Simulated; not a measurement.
# Co4Mg8, PBE: a self-consistent calculation at fixed positions

Program: an electronic-structure code (development build), plane waves with its own PAW datasets. The cell is disordered. It was generated, and needn't be a real material.

## Input

Lengths are in Å, energies in eV and positions fractional. Keys for the starting density, mixing and convergence are left out.

```yaml
crystal:
  lattice:
    - [4.658562, -0.502014, -0.269731]
    - [0.272201, 5.419569, 0.541417]
    - [0.251717, 0.070403, 5.364784]
  atoms:
    - { symbol: Co, position: [0.035815, 0.531617, 0.512547] }
    - { symbol: Co, position: [0.312133, 0.764789, 0.725729] }
    - { symbol: Co, position: [0.631815, 0.843392, 0.006193] }
    - { symbol: Co, position: [0.812954, 0.859818, 0.378111] }
    - { symbol: Mg, position: [0.864707, 0.520382, 0.904123] }
    - { symbol: Mg, position: [0.593765, 0.211817, 0.150496] }
    - { symbol: Mg, position: [0.555425, 0.510857, 0.516625] }
    - { symbol: Mg, position: [0.107386, 0.916874, 0.047312] }
    - { symbol: Mg, position: [0.623208, 0.094864, 0.643409] }
    - { symbol: Mg, position: [0.253759, 0.290189, 0.815844] }
    - { symbol: Mg, position: [0.276181, 0.524794, 0.153474] }
    - { symbol: Mg, position: [0.197786, 0.122339, 0.412442] }
kpoints:
  mp_grid: { grid: [4, 4, 4], shift: [0.0, 0.5, 0.0] }
magnetization:
  spin_polarized: false
scf:
  occupations: { method: fermi_dirac }
  lower_state_search: "off"
hamiltonian:
  pseudopotentials: { kind: paw }
  xc: pbe
basis:
  ecutwfc: 420
```

## Result

- Free energy: -35875.9571 eV per cell, -2989.6631 eV per atom (its zero depends on the PAW datasets)
- Energy extrapolated to zero smearing: -35875.7903 eV per cell
- Valence electrons: 148
- k-points at the start of the run: 32
- Spin: not polarised

Electrons near each atom are the smooth valence density's integral over a sphere (radii in Å: Co 1.39, Mg 1.40). The spheres may overlap, only waves up to 11 Å⁻¹ are summed, and the values aren't ionic charges.

| Atom | Electrons |
|---|---|
| Co 1 | 17.50 |
| Co 2 | 17.49 |
| Co 3 | 17.49 |
| Co 4 | 17.38 |
| Mg 5 | 9.88 |
| Mg 6 | 9.85 |
| Mg 7 | 10.13 |
| Mg 8 | 10.04 |
| Mg 9 | 10.00 |
| Mg 10 | 10.00 |
| Mg 11 | 10.01 |
| Mg 12 | 9.89 |

Long-wave Fourier components of the smooth valence density, as its integral over the cell times exp(-iG·r), in electrons:

| h k l | d, Å | Re | Im |
|---|---|---|---|
| 0 1 0 | 5.407 | -0.36 | 22.6 |
| 0 0 1 | 5.336 | -5.81 | 4.49 |
| 1 0 0 | 4.684 | -3.17 | -2.61 |
| 0 1 1 | 4.035 | 6.72 | -4.77 |
| 1 -1 0 | 3.653 | -3.37 | 8.25 |
| 0 1 -1 | 3.598 | 12.8 | 11.9 |
| 1 0 -1 | 3.529 | -24.9 | 8.04 |
| 1 0 1 | 3.511 | 1.45 | -5.13 |
| 1 1 0 | 3.437 | -18.4 | 17.0 |
| 1 -1 -1 | 3.135 | 1.14 | 26.1 |
| 1 1 1 | 2.985 | 16.9 | -5.88 |
| 1 -1 1 | 2.907 | -1.38 | -18.5 |
| 1 1 -1 | 2.803 | -14.8 | -6.96 |
| 0 2 0 | 2.704 | 6.38 | 8.61 |

This state isn't known to be the ground state.
